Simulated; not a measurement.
# Nb2S2Ge, PBE: a self-consistent calculation at fixed positions

Program: an electronic-structure code (development build), plane waves with its own PAW datasets. The cell is a known structure type with other elements put in, at an estimated volume. It was generated, and needn't be a real material.

## Input

Lengths are in Å, energies in eV and positions fractional. Keys for the starting density, mixing and convergence are left out.

```yaml
crystal:
  lattice:
    - [3.42088, 0.0, 0.0]
    - [-1.71044, 2.962572, 0.0]
    - [0.0, 0.0, 8.944099]
  atoms:
    - { symbol: Nb, position: [0.3333, 0.6667, 0.141] }
    - { symbol: Nb, position: [0.6667, 0.3333, 0.859] }
    - { symbol: S, position: [0.3333, 0.6667, 0.667] }
    - { symbol: S, position: [0.6667, 0.3333, 0.333] }
    - { symbol: Ge, position: [0.0, 0.0, 0.0] }
kpoints:
  mp_grid: { grid: [6, 6, 2], shift: [0.0, 0.0, 0.0] }
magnetization:
  spin_polarized: false
scf:
  occupations: { method: fermi_dirac, width: 0.0558 }
  lower_state_search: "off"
hamiltonian:
  pseudopotentials: { kind: paw }
  xc: pbe
basis:
  ecutwfc: 420
```

## Result

- Free energy: -15204.4660 eV per cell, -3040.8932 eV per atom (its zero depends on the PAW datasets)
- Energy extrapolated to zero smearing: -15204.4619 eV per cell
- Valence electrons: 52
- k-points at the start of the run: 26
- Spin: not polarised

Electrons near each atom are the smooth valence density's integral over a sphere (radii in Å: Nb 1.40, S 1.32, Ge 1.40). The spheres may overlap, only waves up to 11 Å⁻¹ are summed, and the values aren't ionic charges.

| Atom | Electrons |
|---|---|
| Nb 1 | 11.68 |
| Nb 2 | 11.68 |
| S 3 | 5.22 |
| S 4 | 5.22 |
| Ge 5 | 14.43 |

Long-wave Fourier components of the smooth valence density, as its integral over the cell times exp(-iG·r), in electrons:

| h k l | d, Å | Re | Im |
|---|---|---|---|
| 0 0 1 | 8.944 | 22.9 | 0.00 |
| 0 0 2 | 4.472 | 3.81 | 0.00 |
| 0 0 3 | 2.981 | 3.03 | 0.00 |
| 0 1 0 | 2.963 | 0.45 | 0.00 |
| 1 0 0 | 2.963 | 0.45 | 0.00 |
| 1 -1 0 | 2.963 | 0.44 | 0.00 |
| 0 1 1 | 2.812 | 11.4 | 0.00 |
| 0 1 -1 | 2.812 | 1.57 | 0.00 |
| 1 0 1 | 2.812 | 1.57 | 0.00 |
| 1 0 -1 | 2.812 | 11.4 | 0.00 |
| 1 -1 1 | 2.812 | 11.4 | 0.00 |
| 1 -1 -1 | 2.812 | 1.57 | 0.00 |
| 0 1 2 | 2.470 | 21.9 | 0.00 |
| 0 1 -2 | 2.470 | -0.98 | 0.00 |

This state isn't known to be the ground state.
